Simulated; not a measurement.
# Cr2F6, PBE with spin-orbit coupling: a self-consistent calculation at fixed positions

Program: an electronic-structure code (development build), plane waves with its own PAW datasets. The cell is strained, with displaced atoms. It was generated, and needn't be a real material.

## Input

Lengths are in Å, energies in eV and positions fractional. Keys for the starting density, mixing and convergence are left out.

```yaml
crystal:
  lattice:
    - [4.546635, 0.048348, -0.118267]
    - [-2.231447, 4.111784, 0.046621]
    - [-0.140076, -2.771004, 4.373317]
  atoms:
    - { symbol: Cr, position: [0.997505, 0.012904, 0.006223], spin: 3, spin_axis: [-0.38581, -0.88015, -0.27655] }
    - { symbol: Cr, position: [0.52657, 0.012867, 0.512404], spin: 3, spin_axis: [-0.90734, -0.34769, 0.23632] }
    - { symbol: F, position: [0.904609, 0.485234, 0.739212] }
    - { symbol: F, position: [0.248047, 0.156724, 0.746309] }
    - { symbol: F, position: [0.607865, 0.853301, 0.747273] }
    - { symbol: F, position: [0.088463, 0.507388, 0.251536] }
    - { symbol: F, position: [0.733142, 0.830709, 0.259921] }
    - { symbol: F, position: [0.410692, 0.1652, 0.251669] }
kpoints:
  mp_grid: { grid: [5, 5, 4], shift: [0.0, 0.0, 0.0] }
magnetization:
  noncollinear: true
  spin_orbit: true
scf:
  occupations: { method: fermi_dirac, width: 0.0121 }
hamiltonian:
  pseudopotentials: { kind: paw_fr }
  xc: pbe
basis:
  ecutwfc: 420
```

## Result

- Free energy: -11609.2201 eV per cell, -1451.1525 eV per atom (its zero depends on the PAW datasets)
- Energy extrapolated to zero smearing: -11609.2201 eV per cell
- Valence electrons: 70
- k-points at the start of the run: 100
- Spin: spinor wavefunctions
- Total spin moment of the cell: about (-2.8, -2.7, -0.2) μB

Electrons near each atom are the smooth valence density's integral over a sphere (radii in Å: Cr 1.40, F 0.96). The spheres may overlap, only waves up to 11 Å⁻¹ are summed, and the values aren't ionic charges. The spin moments are the program's own, under a smooth weight round each atom that overlaps its neighbours', so an atom can show some of a neighbour's spin and they needn't add up to the total.

| Atom | Electrons | Spin moment (x, y, z), μB |
|---|---|---|
| Cr 1 | 14.51 | 0.05, -2.54, -0.10 |
| Cr 2 | 15.05 | -2.48, 0.24, -0.07 |
| F 3 | 6.79 | -0.29, -0.08, -0.01 |
| F 4 | 6.75 | -0.15, -0.12, -0.01 |
| F 5 | 6.86 | -0.25, -0.27, -0.02 |
| F 6 | 6.76 | -0.13, -0.18, -0.01 |
| F 7 | 6.78 | -0.26, -0.08, -0.01 |
| F 8 | 6.79 | -0.14, -0.23, -0.01 |

Long-wave Fourier components of the smooth valence density, as its integral over the cell times exp(-iG·r), in electrons:

| h k l | d, Å | Re | Im |
|---|---|---|---|
| 0 0 1 | 4.361 | -1.18 | 0.40 |
| 0 1 -1 | 3.949 | -1.08 | -1.67 |
| 1 -1 0 | 3.823 | -0.22 | 2.10 |
| 1 0 0 | 3.788 | -0.12 | 2.62 |
| 1 0 -1 | 3.498 | 21.2 | -1.76 |
| 0 1 0 | 3.487 | 20.8 | -2.07 |
| 1 -1 1 | 3.318 | 19.9 | -0.89 |
| 1 -1 -1 | 2.572 | 16.1 | 0.94 |
| 0 1 -2 | 2.572 | 16.4 | 0.29 |
| 1 0 1 | 2.478 | 14.4 | -1.77 |
| 1 1 -1 | 2.378 | 2.96 | -1.75 |
| 1 -2 1 | 2.335 | 1.88 | 0.27 |
| 2 -1 0 | 2.271 | -0.26 | -1.25 |
| 1 0 -2 | 2.242 | 0.46 | 0.72 |

This state isn't known to be the ground state.
